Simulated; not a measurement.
# O6SiBa, PBE: a self-consistent calculation at fixed positions

Program: an electronic-structure code (development build), plane waves with its own PAW datasets. The cell is a known structure type with other elements put in, then strained and with its atoms displaced. It was generated, and needn't be a real material.

## Input

Lengths are in Å, energies in eV and positions fractional. Keys for the starting density, mixing and convergence are left out.

```yaml
crystal:
  lattice:
    - [3.200075, 1.783933, 2.146968]
    - [-3.270605, 1.8558, 2.191606]
    - [0.026973, -3.575504, 2.112291]
  atoms:
    - { symbol: O, position: [0.249045, 0.916946, 0.218856] }
    - { symbol: O, position: [0.238367, 0.243819, 0.892136] }
    - { symbol: O, position: [0.907311, 0.247477, 0.235264] }
    - { symbol: O, position: [0.74438, 0.073613, 0.75835] }
    - { symbol: O, position: [0.089521, 0.734523, 0.764889] }
    - { symbol: O, position: [0.744304, 0.755939, 0.064326] }
    - { symbol: Si, position: [0.028936, 0.005419, 0.99446] }
    - { symbol: Ba, position: [0.473766, 0.50056, 0.490041] }
kpoints:
  mp_grid: { grid: [4, 4, 5], shift: [0.0, 0.5, 0.5] }
magnetization:
  spin_polarized: false
scf:
  occupations: { method: cold, width: 0.1612 }
  lower_state_search: "off"
hamiltonian:
  pseudopotentials: { kind: paw }
  xc: pbe
basis:
  ecutwfc: 420
```

## Result

- Free energy: -9973.0521 eV per cell, -1246.6315 eV per atom (its zero depends on the PAW datasets)
- Energy extrapolated to zero smearing: -9973.0533 eV per cell
- Valence electrons: 50
- k-points at the start of the run: 40
- Spin: not polarised

Electrons near each atom are the smooth valence density's integral over a sphere (radii in Å: O 0.95, Si 1.40, Ba 1.40). The spheres may overlap, only waves up to 11 Å⁻¹ are summed, and the values aren't ionic charges.

| Atom | Electrons |
|---|---|
| O 1 | 5.89 |
| O 2 | 5.89 |
| O 3 | 5.70 |
| O 4 | 5.64 |
| O 5 | 5.76 |
| O 6 | 5.64 |
| Si 7 | 14.02 |
| Ba 8 | 7.65 |

Long-wave Fourier components of the smooth valence density, as its integral over the cell times exp(-iG·r), in electrons:

| h k l | d, Å | Re | Im |
|---|---|---|---|
| 0 1 0 | 4.277 | 5.41 | 0.14 |
| 1 0 0 | 4.180 | 5.10 | -1.32 |
| 0 0 1 | 4.097 | 7.32 | 0.97 |
| 1 -1 0 | 3.235 | 4.72 | 1.16 |
| 0 1 -1 | 3.173 | 6.48 | 0.89 |
| 1 0 -1 | 3.113 | 5.20 | -0.12 |
| 1 1 0 | 2.793 | 3.67 | 0.22 |
| 0 1 1 | 2.782 | 4.98 | 0.67 |
| 1 0 1 | 2.769 | 5.08 | 0.56 |
| 1 -1 1 | 2.549 | 3.84 | -0.02 |
| 1 -1 -1 | 2.528 | 4.56 | -1.23 |
| 1 1 -1 | 2.506 | 5.85 | 0.51 |
| 1 1 1 | 2.150 | -17.0 | -2.53 |
| 0 2 0 | 2.139 | -7.62 | -0.50 |

This state isn't known to be the ground state.
